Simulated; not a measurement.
# TbO4Bi2Cl, PBE: a self-consistent calculation at fixed positions

Program: an electronic-structure code (development build), plane waves with its own PAW datasets. The cell is a known structure type with other elements put in, at an estimated volume. It was generated, and needn't be a real material.

## Input

Lengths are in Å, energies in eV and positions fractional. Keys for the starting density, mixing and convergence are left out.

```yaml
crystal:
  lattice:
    - [3.862321, 0.0, 0.0]
    - [0.0, 3.862321, 0.0]
    - [0.0, 0.0, 8.925578]
  atoms:
    - { symbol: Tb, position: [0.0, 0.0, 0.0], spin: 6.0 }
    - { symbol: O, position: [0.5, 0.0, 0.848] }
    - { symbol: O, position: [0.0, 0.5, 0.848] }
    - { symbol: O, position: [0.5, 0.0, 0.152] }
    - { symbol: O, position: [0.0, 0.5, 0.152] }
    - { symbol: Bi, position: [0.5, 0.5, 0.7196] }
    - { symbol: Bi, position: [0.5, 0.5, 0.2804] }
    - { symbol: Cl, position: [0.0, 0.0, 0.5] }
kpoints:
  mp_grid: { grid: [5, 5, 2], shift: [0.0, 0.0, 0.5] }
magnetization:
  spin_polarized: true
scf:
  occupations: { method: methfessel_paxton, width: 0.1023 }
hamiltonian:
  pseudopotentials: { kind: paw }
  xc: pbe
total_charge: 1
basis:
  ecutwfc: 420
```

## Result

- Free energy: -38102.1805 eV per cell, -4762.7726 eV per atom (its zero depends on the PAW datasets)
- Energy extrapolated to zero smearing: -38102.1832 eV per cell
- Valence electrons: 79
- k-points at the start of the run: 6
- Spin: collinear
- Total spin moment of the cell: about 7.0 μB

Electrons near each atom are the smooth valence density's integral over a sphere (radii in Å: Tb 1.40, O 0.95, Bi 1.40, Cl 1.28). The spheres may overlap, only waves up to 11 Å⁻¹ are summed, and the values aren't ionic charges. The spin moments are the program's own, from other spheres that don't overlap.

| Atom | Electrons | Spin moment, μB |
|---|---|---|
| Tb 1 | 16.63 | 6.23 |
| O 2 | 5.65 | 0.15 |
| O 3 | 5.65 | 0.15 |
| O 4 | 5.65 | 0.15 |
| O 5 | 5.65 | 0.15 |
| Bi 6 | 12.62 | 0.01 |
| Bi 7 | 12.62 | 0.01 |
| Cl 8 | 6.11 | 0.04 |

Long-wave Fourier components of the smooth valence density, as its integral over the cell times exp(-iG·r), in electrons:

| h k l | d, Å | Re | Im |
|---|---|---|---|
| 0 0 1 | 8.926 | 19.3 | 0.00 |
| 0 0 2 | 4.463 | -7.22 | 0.00 |
| 0 1 0 | 3.862 | -1.23 | 0.00 |
| 1 0 0 | 3.862 | -1.23 | 0.00 |
| 0 1 1 | 3.545 | 12.0 | 0.00 |
| 0 1 -1 | 3.545 | 12.0 | 0.00 |
| 1 0 1 | 3.545 | 12.0 | 0.00 |
| 1 0 -1 | 3.545 | 12.0 | 0.00 |
| 0 0 3 | 2.975 | -0.93 | 0.00 |
| 0 1 2 | 2.921 | 28.7 | 0.00 |
| 0 1 -2 | 2.921 | 28.7 | 0.00 |
| 1 0 2 | 2.921 | 28.7 | 0.00 |
| 1 0 -2 | 2.921 | 28.7 | 0.00 |
| 1 1 0 | 2.731 | 10.8 | 0.00 |

This state isn't known to be the ground state. An open f shell has many self-consistent states, and a run often ends in a higher one.
